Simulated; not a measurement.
# Cs2Sb2F4, r2SCAN: a self-consistent calculation at fixed positions

Program: an electronic-structure code (development build), plane waves with its own PAW datasets. The cell is a known structure type with other elements put in, at an estimated volume. It was generated, and needn't be a real material.

## Input

Lengths are in Å, energies in eV and positions fractional. Keys for the starting density, mixing and convergence are left out.

```yaml
crystal:
  lattice:
    - [4.138153, 4.991137, 0.0]
    - [4.138153, -4.991137, 0.0]
    - [3.010015, 0.0, -4.835791]
  atoms:
    - { symbol: Cs, position: [0.64782, 0.35218, 0.75] }
    - { symbol: Cs, position: [0.35218, 0.64782, 0.25] }
    - { symbol: Sb, position: [0.08025, 0.91975, 0.75] }
    - { symbol: Sb, position: [0.91975, 0.08025, 0.25] }
    - { symbol: F, position: [0.7868, 0.8742, 0.7015] }
    - { symbol: F, position: [0.1258, 0.2132, 0.7985] }
    - { symbol: F, position: [0.2132, 0.1258, 0.2985] }
    - { symbol: F, position: [0.8742, 0.7868, 0.2015] }
kpoints:
  mp_grid: { grid: [3, 3, 4], shift: [0.0, 0.0, 0.0] }
magnetization:
  spin_polarized: false
scf:
  occupations: { method: cold, width: 0.0574 }
  lower_state_search: "off"
hamiltonian:
  pseudopotentials: { kind: paw }
  xc: r2scan
basis:
  ecutwfc: 500
```

## Result

- Free energy: -27606.4682 eV per cell, -3450.8085 eV per atom (its zero depends on the PAW datasets)
- Energy extrapolated to zero smearing: -27606.4684 eV per cell
- Valence electrons: 76
- k-points at the start of the run: 14
- Spin: not polarised

Electrons near each atom are the smooth valence density's integral over a sphere (radii in Å: Cs 1.40, Sb 1.40, F 0.96). The spheres may overlap, only waves up to 11 Å⁻¹ are summed, and the values aren't ionic charges.

| Atom | Electrons |
|---|---|
| Cs 1 | 6.69 |
| Cs 2 | 6.69 |
| Sb 3 | 13.26 |
| Sb 4 | 13.26 |
| F 5 | 6.78 |
| F 6 | 6.78 |
| F 7 | 6.78 |
| F 8 | 6.78 |

Long-wave Fourier components of the smooth valence density, as its integral over the cell times exp(-iG·r), in electrons:

| h k l | d, Å | Re | Im |
|---|---|---|---|
| 0 1 0 | 5.746 | 26.5 | 0.00 |
| 1 0 0 | 5.746 | 26.5 | 0.00 |
| 1 -1 0 | 4.991 | 30.9 | 0.00 |
| 0 1 1 | 4.883 | -1.26 | 0.00 |
| 1 0 1 | 4.883 | 1.26 | 0.00 |
| 1 1 0 | 3.513 | 14.8 | 0.00 |
| 1 -1 1 | 3.473 | 12.6 | 0.00 |
| 1 -1 -1 | 3.473 | -12.6 | 0.00 |
| 0 2 1 | 3.135 | -30.5 | 0.00 |
| 2 0 1 | 3.135 | 30.5 | 0.00 |
| 0 1 -1 | 3.099 | -0.65 | 0.00 |
| 1 0 -1 | 3.099 | 0.65 | 0.00 |
| 1 -2 0 | 3.007 | 13.5 | 0.00 |
| 2 -1 0 | 3.007 | 13.5 | 0.00 |

This state isn't known to be the ground state.
